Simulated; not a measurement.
# Pr4Zr2, a composed functional +U: a self-consistent calculation at fixed positions

Program: an electronic-structure code (development build), plane waves with its own PAW datasets. The cell is a known structure type with other elements put in, at an estimated volume. It was generated, and needn't be a real material.

## Input

Lengths are in Å, energies in eV and positions fractional. Keys for the starting density, mixing and convergence are left out.

```yaml
crystal:
  lattice:
    - [0.0, 4.506876, 4.506876]
    - [4.506876, 0.0, 4.506876]
    - [4.506876, 4.506876, 0.0]
  atoms:
    - { symbol: Pr, position: [0.625, 0.625, 0.625] }
    - { symbol: Pr, position: [0.125, 0.625, 0.625] }
    - { symbol: Pr, position: [0.625, 0.625, 0.125] }
    - { symbol: Pr, position: [0.625, 0.125, 0.625] }
    - { symbol: Zr, position: [0.0, 0.0, 0.0] }
    - { symbol: Zr, position: [0.25, 0.25, 0.25] }
kpoints:
  mp_grid: { grid: [4, 4, 4], shift: [0.0, 0.0, 0.0] }
magnetization:
  spin_polarized: false
scf:
  occupations: { method: fermi_dirac }
hamiltonian:
  pseudopotentials: { kind: paw }
  xc: { exchange: rpbe, correlation: lda }
  hubbard:
    projectors: all-electron-ortho-atomic
    sites: [{ species: Pr, l: f, u_eff: 5.74 }]
basis:
  ecutwfc: 420
```

## Result

- Free energy: -36506.4183 eV per cell, -6084.4031 eV per atom (its zero depends on the PAW datasets)
- Energy extrapolated to zero smearing: -36506.2076 eV per cell
- Valence electrons: 76
- k-points at the start of the run: 36 (the crystal's symmetry wasn't imposed)
- Spin: not polarised

Electrons near each atom are the smooth valence density's integral over a sphere (radii in Å: Pr 1.40, Zr 1.40). The spheres may overlap, only waves up to 11 Å⁻¹ are summed, and the values aren't ionic charges.

| Atom | Electrons |
|---|---|
| Pr 1 | 10.66 |
| Pr 2 | 10.66 |
| Pr 3 | 10.66 |
| Pr 4 | 10.66 |
| Zr 5 | 9.79 |
| Zr 6 | 9.79 |

Eigenvalues of the Hubbard occupation matrices (for one spin):

- Pr 1 4f: 0.00 0.00 0.01 0.01 0.01 0.01 0.99
- Pr 2 4f: 0.00 0.00 0.01 0.01 0.01 0.01 0.99
- Pr 3 4f: 0.00 0.00 0.01 0.01 0.01 0.01 0.99
- Pr 4 4f: 0.00 0.00 0.01 0.01 0.01 0.01 0.99

Long-wave Fourier components of the smooth valence density, as its integral over the cell times exp(-iG·r), in electrons:

| h k l | d, Å | Re | Im |
|---|---|---|---|
| 0 0 1 | 5.204 | -4.27 | 4.27 |
| 0 1 0 | 5.204 | -4.27 | 4.27 |
| 1 0 0 | 5.204 | -4.27 | 4.27 |
| 1 1 1 | 5.204 | -4.27 | -4.27 |
| 1 2 1 | 3.187 | 12.6 | 0.00 |
| 2 1 1 | 3.187 | 12.6 | 0.00 |
| 0 1 -1 | 3.187 | 12.6 | 0.00 |
| 1 0 -1 | 3.187 | 12.6 | 0.00 |
| 1 1 2 | 3.187 | 12.6 | 0.00 |
| 1 -1 0 | 3.187 | 12.6 | 0.00 |
| 0 1 2 | 2.718 | 11.9 | 11.9 |
| 0 2 1 | 2.718 | 11.9 | 11.9 |
| 1 0 2 | 2.718 | 11.8 | 11.8 |
| 1 1 -1 | 2.718 | 11.9 | -11.9 |

This state isn't known to be the ground state.
